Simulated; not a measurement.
# La4Pb2Zn9, PBE: a self-consistent calculation at fixed positions

Program: an electronic-structure code (development build), plane waves with its own PAW datasets. The cell is a crystal's, with a point defect. It was generated, and needn't be a real material.

## Input

Lengths are in Å, energies in eV and positions fractional. Keys for the starting density, mixing and convergence are left out.

```yaml
crystal:
  lattice:
    - [4.673431, -0.091647, -0.024344]
    - [2.5061, -8.478747, -0.001184]
    - [0.04902, 0.011972, -9.038334]
  atoms:
    - { symbol: La, position: [0.808915, 0.401157, 0.717022] }
    - { symbol: La, position: [0.188691, 0.601283, 0.258718] }
    - { symbol: La, position: [0.037151, 0.985709, 0.989113] }
    - { symbol: La, position: [0.005594, 0.980702, 0.473035] }
    - { symbol: Pb, position: [0.406707, 0.128985, 0.746714] }
    - { symbol: Pb, position: [0.597324, 0.884182, 0.251573] }
    - { symbol: Zn, position: [0.204748, 0.661806, 0.898097] }
    - { symbol: Zn, position: [0.852253, 0.369032, 0.375638] }
    - { symbol: Zn, position: [0.783861, 0.390151, 0.097246] }
    - { symbol: Zn, position: [0.20526, 0.611432, 0.595867] }
    - { symbol: Zn, position: [0.651477, 0.685871, 0.527127] }
    - { symbol: Zn, position: [0.685178, 0.700009, 0.029959] }
    - { symbol: Zn, position: [0.325472, 0.330323, 0.517893] }
    - { symbol: Zn, position: [0.697329, 0.749662, 0.748528] }
    - { symbol: Zn, position: [0.33607, 0.23096, 0.274344] }
kpoints:
  mp_grid: { grid: [4, 2, 2], shift: [0.0, 0.0, 0.0] }
magnetization:
  spin_polarized: false
scf:
  occupations: { method: methfessel_paxton, width: 0.033 }
  lower_state_search: "off"
hamiltonian:
  pseudopotentials: { kind: paw }
  xc: pbe
basis:
  ecutwfc: 420
```

## Result

- Free energy: -78686.9493 eV per cell, -5245.7966 eV per atom (its zero depends on the PAW datasets)
- Energy extrapolated to zero smearing: -78686.9492 eV per cell
- Valence electrons: 180
- k-points at the start of the run: 12
- Spin: not polarised

Electrons near each atom are the smooth valence density's integral over a sphere (radii in Å: La 1.40, Pb 1.40, Zn 1.40). The spheres may overlap, only waves up to 11 Å⁻¹ are summed, and the values aren't ionic charges.

| Atom | Electrons |
|---|---|
| La 1 | 8.29 |
| La 2 | 8.26 |
| La 3 | 8.17 |
| La 4 | 8.17 |
| Pb 5 | 12.18 |
| Pb 6 | 12.31 |
| Zn 7 | 11.26 |
| Zn 8 | 11.38 |
| Zn 9 | 11.08 |
| Zn 10 | 11.48 |
| Zn 11 | 11.58 |
| Zn 12 | 11.43 |
| Zn 13 | 11.53 |
| Zn 14 | 11.50 |
| Zn 15 | 11.24 |

Long-wave Fourier components of the smooth valence density, as its integral over the cell times exp(-iG·r), in electrons:

| h k l | d, Å | Re | Im |
|---|---|---|---|
| 0 0 1 | 9.038 | -15.1 | -1.24 |
| 0 1 0 | 8.428 | -21.5 | 14.2 |
| 0 1 -1 | 6.173 | 21.2 | 15.1 |
| 0 1 1 | 6.155 | -4.69 | 12.0 |
| 1 1 0 | 4.548 | -23.8 | -7.48 |
| 0 0 2 | 4.519 | -1.63 | -4.71 |
| 1 0 0 | 4.456 | -8.21 | 6.34 |
| 0 2 0 | 4.214 | -24.4 | -3.42 |
| 1 1 1 | 4.078 | 2.75 | -7.68 |
| 1 1 -1 | 4.047 | 15.1 | -10.3 |
| 1 0 1 | 4.014 | 9.61 | 9.16 |
| 0 1 -2 | 3.987 | -16.3 | 1.69 |
| 1 0 -1 | 3.979 | -1.65 | 13.1 |
| 0 1 2 | 3.978 | -7.80 | 22.3 |

This state isn't known to be the ground state.
